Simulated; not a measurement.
# Sb2Ni2, r2SCAN with spin-orbit coupling: a self-consistent calculation at fixed positions

Program: an electronic-structure code (development build), plane waves with its own PAW datasets. The cell is a known structure type with other elements put in, at an estimated volume. It was generated, and needn't be a real material.

## Input

Lengths are in Å, energies in eV and positions fractional. Keys for the starting density, mixing and convergence are left out.

```yaml
crystal:
  lattice:
    - [3.952392, 0.0, 0.0]
    - [-1.976196, 3.422873, 0.0]
    - [0.0, 0.0, 5.24148]
  atoms:
    - { symbol: Sb, position: [0.3333, 0.6667, 0.25] }
    - { symbol: Sb, position: [0.6666, 0.3333, 0.75] }
    - { symbol: Ni, position: [0.0, 0.0, 0.0], spin: 2, spin_axis: [0.0, 0.0, 1.0] }
    - { symbol: Ni, position: [0.0, 0.0, 0.5], spin: 2, spin_axis: [0.0, 0.0, 1.0] }
kpoints:
  mp_grid: { grid: [5, 5, 4], shift: [0.0, 0.0, 0.5] }
magnetization:
  noncollinear: true
  spin_orbit: true
scf:
  occupations: { method: gaussian, width: 0.1236 }
hamiltonian:
  pseudopotentials: { kind: paw_fr }
  xc: r2scan
basis:
  ecutwfc: 500
```

## Result

- Free energy: -24665.1619 eV per cell, -6166.2905 eV per atom (its zero depends on the PAW datasets)
- Energy extrapolated to zero smearing: -24665.1564 eV per cell
- Valence electrons: 66
- k-points at the start of the run: 30
- Spin: spinor wavefunctions, with every site's spin moment under 0.01 μB

Electrons near each atom are the smooth valence density's integral over a sphere (radii in Å: Sb 1.40, Ni 1.38). The spheres may overlap, only waves up to 11 Å⁻¹ are summed, and the values aren't ionic charges.

| Atom | Electrons |
|---|---|
| Sb 1 | 13.21 |
| Sb 2 | 13.21 |
| Ni 3 | 17.82 |
| Ni 4 | 17.82 |

Long-wave Fourier components of the smooth valence density, as its integral over the cell times exp(-iG·r), in electrons:

| h k l | d, Å | Re | Im |
|---|---|---|---|
| 0 1 0 | 3.423 | 19.2 | 0.00 |
| 1 0 0 | 3.423 | 19.1 | 0.00 |
| 1 -1 0 | 3.423 | 19.1 | 0.00 |
| 0 1 1 | 2.866 | 14.7 | 0.00 |
| 0 1 -1 | 2.866 | -14.7 | 0.00 |
| 1 0 1 | 2.866 | -14.7 | 0.00 |
| 1 0 -1 | 2.866 | 14.7 | 0.00 |
| 1 -1 1 | 2.866 | 14.7 | 0.00 |
| 1 -1 -1 | 2.866 | -14.7 | 0.00 |
| 0 0 2 | 2.621 | 9.69 | 0.00 |
| 0 1 2 | 2.081 | 27.8 | 0.00 |
| 0 1 -2 | 2.081 | 27.8 | 0.00 |
| 1 0 2 | 2.081 | 27.8 | 0.00 |
| 1 0 -2 | 2.081 | 27.8 | 0.00 |

This state isn't known to be the ground state.
